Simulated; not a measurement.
# O2Na5NiS, r2SCAN: a self-consistent calculation at fixed positions

Program: an electronic-structure code (development build), plane waves with its own PAW datasets. The cell is a crystal's, with a point defect. It was generated, and needn't be a real material.

## Input

Lengths are in Å, energies in eV and positions fractional. Keys for the starting density, mixing and convergence are left out.

```yaml
crystal:
  lattice:
    - [4.551951, 0.004802, -0.005544]
    - [0.004802, 4.624767, -0.032473]
    - [-0.009852, -0.057701, 8.175033]
  atoms:
    - { symbol: O, position: [0.004721, 0.995085, 0.213229] }
    - { symbol: O, position: [0.995551, 0.992832, 0.772994] }
    - { symbol: Na, position: [0.000604, 0.47684, 0.243099] }
    - { symbol: Na, position: [0.499132, 0.979401, 0.276284] }
    - { symbol: Na, position: [0.011873, 0.516948, 0.749549] }
    - { symbol: Na, position: [0.484269, 0.987739, 0.745972] }
    - { symbol: Ni, position: [0.474547, 0.520239, 0.497771] }
    - { symbol: Na, position: [0.003299, 0.010143, 0.510422] }
    - { symbol: S, position: [0.994147, 0.993157, 0.000761] }
kpoints:
  mp_grid: { grid: [4, 4, 3], shift: [0.5, 0.0, 0.0] }
magnetization:
  spin_polarized: false
scf:
  occupations: { method: fermi_dirac }
  lower_state_search: "off"
hamiltonian:
  pseudopotentials: { kind: paw }
  xc: r2scan
basis:
  ecutwfc: 500
```

## Result

- Free energy: -15329.9959 eV per cell, -1703.3329 eV per atom (its zero depends on the PAW datasets)
- Energy extrapolated to zero smearing: -15329.8706 eV per cell
- Valence electrons: 81
- k-points at the start of the run: 24
- Spin: not polarised

Electrons near each atom are the smooth valence density's integral over a sphere (radii in Å: O 0.95, Na 1.40, Ni 1.38, S 1.32). The spheres may overlap, only waves up to 11 Å⁻¹ are summed, and the values aren't ionic charges.

| Atom | Electrons |
|---|---|
| O 1 | 5.74 |
| O 2 | 5.70 |
| Na 3 | 8.36 |
| Na 4 | 8.36 |
| Na 5 | 8.37 |
| Na 6 | 8.38 |
| Ni 7 | 17.29 |
| Na 8 | 8.44 |
| S 9 | 5.77 |

Long-wave Fourier components of the smooth valence density, as its integral over the cell times exp(-iG·r), in electrons:

| h k l | d, Å | Re | Im |
|---|---|---|---|
| 0 0 1 | 8.174 | -19.4 | 0.53 |
| 0 1 0 | 4.624 | 7.12 | 3.43 |
| 1 0 0 | 4.552 | 7.14 | -3.95 |
| 0 0 2 | 4.087 | -12.1 | -0.03 |
| 0 1 -1 | 4.050 | 13.5 | -2.40 |
| 0 1 1 | 4.001 | 10.4 | -0.56 |
| 1 0 -1 | 3.981 | 14.3 | 2.03 |
| 1 0 1 | 3.973 | 16.0 | 3.49 |
| 1 1 0 | 3.247 | 6.19 | -1.39 |
| 1 -1 0 | 3.241 | 5.40 | 5.43 |
| 0 1 -2 | 3.084 | -12.4 | -0.36 |
| 1 0 -2 | 3.045 | -13.3 | 3.45 |
| 0 1 2 | 3.041 | -13.2 | 0.45 |
| 1 0 2 | 3.038 | -13.4 | -5.49 |

This state isn't known to be the ground state.
